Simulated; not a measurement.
# Li8Mn4Si4O16, PBEsol: a self-consistent calculation at fixed positions

Program: an electronic-structure code (development build), plane waves with its own PAW datasets. The cell is a slab in vacuum. It was generated, and needn't be a real material.

## Input

Lengths are in Å, energies in eV and positions fractional. Keys for the starting density, mixing and convergence are left out.

```yaml
crystal:
  lattice:
    - [5.163903, 0.0, 0.0]
    - [0.121494, 6.394106, 0.0]
    - [0.0, 0.0, 25.67846882]
  atoms:
    - { symbol: Li, position: [0.003406, 0.774175, 0.46602969] }
    - { symbol: Li, position: [0.025215, 0.771471, 0.66842855] }
    - { symbol: Li, position: [0.504036, 0.761417, 0.33134021] }
    - { symbol: Li, position: [0.502266, 0.756873, 0.53271621] }
    - { symbol: Li, position: [0.005917, 0.272604, 0.46459328] }
    - { symbol: Li, position: [0.018521, 0.279534, 0.66439081] }
    - { symbol: Li, position: [0.506959, 0.241077, 0.33101662] }
    - { symbol: Li, position: [0.518439, 0.257899, 0.53091517] }
    - { symbol: Mn, position: [0.991698, 0.508095, 0.3602452] }
    - { symbol: Mn, position: [0.010232, 0.508336, 0.56883561] }
    - { symbol: Mn, position: [0.500882, 0.005681, 0.43269788] }
    - { symbol: Mn, position: [0.502762, 0.025781, 0.63731212] }
    - { symbol: Si, position: [0.988508, 0.997528, 0.36225617] }
    - { symbol: Si, position: [0.016383, 0.004561, 0.56491389] }
    - { symbol: Si, position: [0.476507, 0.506011, 0.43704815] }
    - { symbol: Si, position: [0.481445, 0.517016, 0.63873274] }
    - { symbol: O, position: [0.171178, 0.51548, 0.43704183] }
    - { symbol: O, position: [0.189, 0.522267, 0.63666731] }
    - { symbol: O, position: [0.654633, 0.008457, 0.35664391] }
    - { symbol: O, position: [0.657957, 0.004707, 0.56397155] }
    - { symbol: O, position: [0.570363, 0.510699, 0.37616804] }
    - { symbol: O, position: [0.591713, 0.52058, 0.57942164] }
    - { symbol: O, position: [0.084773, 0.008221, 0.42155623] }
    - { symbol: O, position: [0.078956, 0.020646, 0.62089285] }
    - { symbol: O, position: [0.085062, 0.7994, 0.33569916] }
    - { symbol: O, position: [0.105091, 0.794637, 0.53388586] }
    - { symbol: O, position: [0.598793, 0.722457, 0.46255942] }
    - { symbol: O, position: [0.628659, 0.731839, 0.66898338] }
    - { symbol: O, position: [0.109355, 0.220072, 0.33447742] }
    - { symbol: O, position: [0.11683, 0.217102, 0.53653217] }
    - { symbol: O, position: [0.607614, 0.303015, 0.46414894] }
    - { symbol: O, position: [0.624729, 0.31322, 0.66685007] }
kpoints:
  mp_grid: { grid: [4, 3, 1], shift: [0.5, 0.5, 0.0] }
magnetization:
  spin_polarized: false
scf:
  occupations: { method: fermi_dirac, width: 0.0255 }
  lower_state_search: "off"
hamiltonian:
  pseudopotentials: { kind: paw }
  xc: pbesol
efield:
  axis: 3
  dipole_correction: true
  amplitude: -0.105
basis:
  ecutwfc: 420
```

## Result

- Free energy: -28570.2941 eV per cell, -892.8217 eV per atom (its zero depends on the PAW datasets)
- Energy extrapolated to zero smearing: -28570.2456 eV per cell
- Valence electrons: 196
- k-points at the start of the run: 6
- Spin: not polarised

Electrons near each atom are the smooth valence density's integral over a sphere (radii in Å: Li 1.40, Mn 1.40, Si 1.40, O 0.95). The spheres may overlap, only waves up to 11 Å⁻¹ are summed, and the values aren't ionic charges.

| Atom | Electrons |
|---|---|
| Li 1 | 3.77 |
| Li 2 | 3.06 |
| Li 3 | 3.16 |
| Li 4 | 3.70 |
| Li 5 | 3.51 |
| Li 6 | 3.16 |
| Li 7 | 3.40 |
| Li 8 | 3.72 |
| Mn 9 | 14.28 |
| Mn 10 | 14.38 |
| Mn 11 | 14.30 |
| Mn 12 | 14.27 |
| Si 13 | 7.24 |
| Si 14 | 7.39 |
| Si 15 | 7.44 |
| Si 16 | 7.33 |
| O 17 | 5.83 |
| O 18 | 5.93 |
| O 19 | 5.76 |
| O 20 | 5.67 |
| O 21 | 5.77 |
| O 22 | 5.78 |
| O 23 | 5.80 |
| O 24 | 5.91 |
| O 25 | 5.87 |
| O 26 | 5.81 |
| O 27 | 5.79 |
| O 28 | 5.65 |
| O 29 | 5.70 |
| O 30 | 5.79 |
| O 31 | 5.82 |
| O 32 | 5.74 |

Long-wave Fourier components of the smooth valence density, as its integral over the cell times exp(-iG·r), in electrons:

| h k l | d, Å | Re | Im |
|---|---|---|---|
| 0 0 1 | 25.678 | -149 | -0.24 |
| 0 0 2 | 12.839 | 45.4 | 0.04 |
| 0 0 3 | 8.559 | 39.8 | 0.64 |
| 0 0 4 | 6.420 | -57.5 | -1.14 |
| 0 1 0 | 6.394 | 0.01 | 0.45 |
| 0 1 1 | 6.205 | 0.68 | 0.74 |
| 0 1 -1 | 6.205 | -0.89 | -1.66 |
| 0 1 2 | 5.724 | -1.13 | 0.09 |
| 0 1 -2 | 5.724 | 1.72 | 1.09 |
| 1 0 0 | 5.163 | -0.65 | -0.43 |
| 0 0 5 | 5.136 | 21.9 | 0.46 |
| 0 1 3 | 5.123 | 0.85 | -5.01 |
| 0 1 -3 | 5.123 | -1.71 | 3.20 |
| 1 0 1 | 5.062 | -2.83 | -10.2 |

This state isn't known to be the ground state.
